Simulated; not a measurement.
# Zn4Se4Ag2Te4, r2SCAN: a self-consistent calculation at fixed positions

Program: an electronic-structure code (development build), plane waves with its own PAW datasets. The cell is a stack of two films. It was generated, and needn't be a real material.

## Input

Lengths are in Å, energies in eV and positions fractional. Keys for the starting density, mixing and convergence are left out.

```yaml
crystal:
  lattice:
    - [4.05151, -0.029808, 0.040321]
    - [0.043567, -5.683701, 0.130185]
    - [0.149537, -0.341413, 14.556502]
  atoms:
    - { symbol: Zn, position: [0.556254, 0.290534, 0.168897] }
    - { symbol: Zn, position: [0.077986, 0.287646, 0.414663] }
    - { symbol: Zn, position: [0.088008, 0.723426, 0.098618] }
    - { symbol: Zn, position: [0.527362, 0.783773, 0.33092] }
    - { symbol: Se, position: [0.594834, 0.646354, 0.16669] }
    - { symbol: Se, position: [0.085487, 0.672123, 0.416497] }
    - { symbol: Se, position: [0.119171, 0.141009, 0.091545] }
    - { symbol: Se, position: [0.558535, 0.171427, 0.326355] }
    - { symbol: Ag, position: [0.471713, 0.594424, 0.637149] }
    - { symbol: Ag, position: [0.958718, 0.563946, 0.867838] }
    - { symbol: Te, position: [0.002623, 0.25456, 0.56906] }
    - { symbol: Te, position: [0.452796, 0.277485, 0.784971] }
    - { symbol: Te, position: [0.916819, 0.820287, 0.714328] }
    - { symbol: Te, position: [0.388493, 0.814506, 0.928699] }
kpoints:
  mp_grid: { grid: [5, 3, 2], shift: [0.0, 0.0, 0.5] }
magnetization:
  spin_polarized: false
scf:
  occupations: { method: fermi_dirac, width: 0.0161 }
  lower_state_search: "off"
hamiltonian:
  pseudopotentials: { kind: paw }
  xc: r2scan
total_charge: -1
basis:
  ecutwfc: 500
```

## Result

- Free energy: -78393.2662 eV per cell, -5599.5190 eV per atom (its zero depends on the PAW datasets)
- Energy extrapolated to zero smearing: -78393.2625 eV per cell
- Valence electrons: 215
- k-points at the start of the run: 15
- Spin: not polarised

Electrons near each atom are the smooth valence density's integral over a sphere (radii in Å: Zn 1.40, Se 1.40, Ag 1.40, Te 1.40). The spheres may overlap, only waves up to 11 Å⁻¹ are summed, and the values aren't ionic charges.

| Atom | Electrons |
|---|---|
| Zn 1 | 11.95 |
| Zn 2 | 11.83 |
| Zn 3 | 11.54 |
| Zn 4 | 11.62 |
| Se 5 | 15.65 |
| Se 6 | 15.36 |
| Se 7 | 15.22 |
| Se 8 | 15.39 |
| Ag 9 | 18.17 |
| Ag 10 | 18.27 |
| Te 11 | 14.26 |
| Te 12 | 14.06 |
| Te 13 | 14.17 |
| Te 14 | 14.20 |

Long-wave Fourier components of the smooth valence density, as its integral over the cell times exp(-iG·r), in electrons:

| h k l | d, Å | Re | Im |
|---|---|---|---|
| 0 0 1 | 14.543 | -0.07 | -5.77 |
| 0 0 2 | 7.271 | -17.1 | -1.86 |
| 0 1 0 | 5.679 | -25.1 | 14.1 |
| 0 1 1 | 5.374 | -4.39 | 0.80 |
| 0 1 -1 | 5.209 | 16.6 | 27.8 |
| 0 0 3 | 4.848 | -4.20 | -21.6 |
| 0 1 2 | 4.579 | -2.81 | 1.55 |
| 0 1 -2 | 4.379 | 7.75 | -2.07 |
| 1 0 0 | 4.051 | -2.56 | -12.2 |
| 1 0 1 | 3.922 | -4.07 | 11.7 |
| 1 0 -1 | 3.882 | -7.03 | -19.2 |
| 0 1 3 | 3.774 | 17.2 | 6.63 |
| 0 0 4 | 3.636 | -63.1 | 4.34 |
| 0 1 -3 | 3.606 | 26.8 | 26.2 |

This state isn't known to be the ground state.
